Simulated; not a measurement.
# Pt4P8, PBE: a self-consistent calculation at fixed positions

Program: an electronic-structure code (development build), plane waves with its own PAW datasets. The cell is strained, with displaced atoms. It was generated, and needn't be a real material.

## Input

Lengths are in Å, energies in eV and positions fractional. Keys for the starting density, mixing and convergence are left out.

```yaml
crystal:
  lattice:
    - [5.714349, -0.066518, -0.007601]
    - [-0.066518, 5.72462, -0.014867]
    - [-0.007601, -0.014867, 5.606755]
  atoms:
    - { symbol: Pt, position: [0.977025, 0.995563, 0.013816] }
    - { symbol: Pt, position: [0.522842, 0.998119, 0.538179] }
    - { symbol: Pt, position: [0.506828, 0.482092, 0.997556] }
    - { symbol: Pt, position: [0.010716, 0.492314, 0.464578] }
    - { symbol: P, position: [0.382759, 0.346567, 0.385169] }
    - { symbol: P, position: [0.12079, 0.598878, 0.886334] }
    - { symbol: P, position: [0.883227, 0.13625, 0.580124] }
    - { symbol: P, position: [0.607919, 0.929535, 0.095501] }
    - { symbol: P, position: [0.554451, 0.606076, 0.59076] }
    - { symbol: P, position: [0.907607, 0.379397, 0.164493] }
    - { symbol: P, position: [0.108833, 0.922368, 0.406472] }
    - { symbol: P, position: [0.41003, 0.123013, 0.912589] }
kpoints:
  mp_grid: { grid: [3, 3, 3], shift: [0.0, 0.5, 0.5] }
magnetization:
  spin_polarized: false
scf:
  occupations: { method: fermi_dirac }
  lower_state_search: "off"
hamiltonian:
  pseudopotentials: { kind: paw }
  xc: pbe
basis:
  ecutwfc: 420
```

## Result

- Free energy: -56138.7477 eV per cell, -4678.2290 eV per atom (its zero depends on the PAW datasets)
- Energy extrapolated to zero smearing: -56138.7365 eV per cell
- Valence electrons: 112
- k-points at the start of the run: 14
- Spin: not polarised

Electrons near each atom are the smooth valence density's integral over a sphere (radii in Å: Pt 1.40, P 1.39). The spheres may overlap, only waves up to 11 Å⁻¹ are summed, and the values aren't ionic charges.

| Atom | Electrons |
|---|---|
| Pt 1 | 17.34 |
| Pt 2 | 17.59 |
| Pt 3 | 17.39 |
| Pt 4 | 17.82 |
| P 5 | 5.18 |
| P 6 | 4.69 |
| P 7 | 5.41 |
| P 8 | 5.35 |
| P 9 | 4.97 |
| P 10 | 6.07 |
| P 11 | 5.00 |
| P 12 | 5.60 |

Long-wave Fourier components of the smooth valence density, as its integral over the cell times exp(-iG·r), in electrons:

| h k l | d, Å | Re | Im |
|---|---|---|---|
| 0 1 0 | 5.723 | 1.08 | -5.05 |
| 1 0 0 | 5.713 | -0.83 | 2.83 |
| 0 0 1 | 5.607 | -0.38 | -2.44 |
| 1 -1 0 | 4.091 | -0.98 | 4.29 |
| 0 1 -1 | 4.016 | 2.28 | -4.13 |
| 1 0 -1 | 4.007 | -1.49 | 9.81 |
| 1 1 0 | 3.997 | -0.12 | 6.01 |
| 1 0 1 | 3.996 | -1.07 | -6.91 |
| 0 1 1 | 3.995 | -1.27 | 3.96 |
| 1 -1 1 | 3.308 | 37.6 | -4.84 |
| 1 -1 -1 | 3.302 | 38.5 | -2.69 |
| 1 1 -1 | 3.263 | 38.3 | 2.97 |
| 1 1 1 | 3.246 | 36.3 | 2.72 |
| 0 2 0 | 2.862 | 43.3 | 3.65 |

This state isn't known to be the ground state.
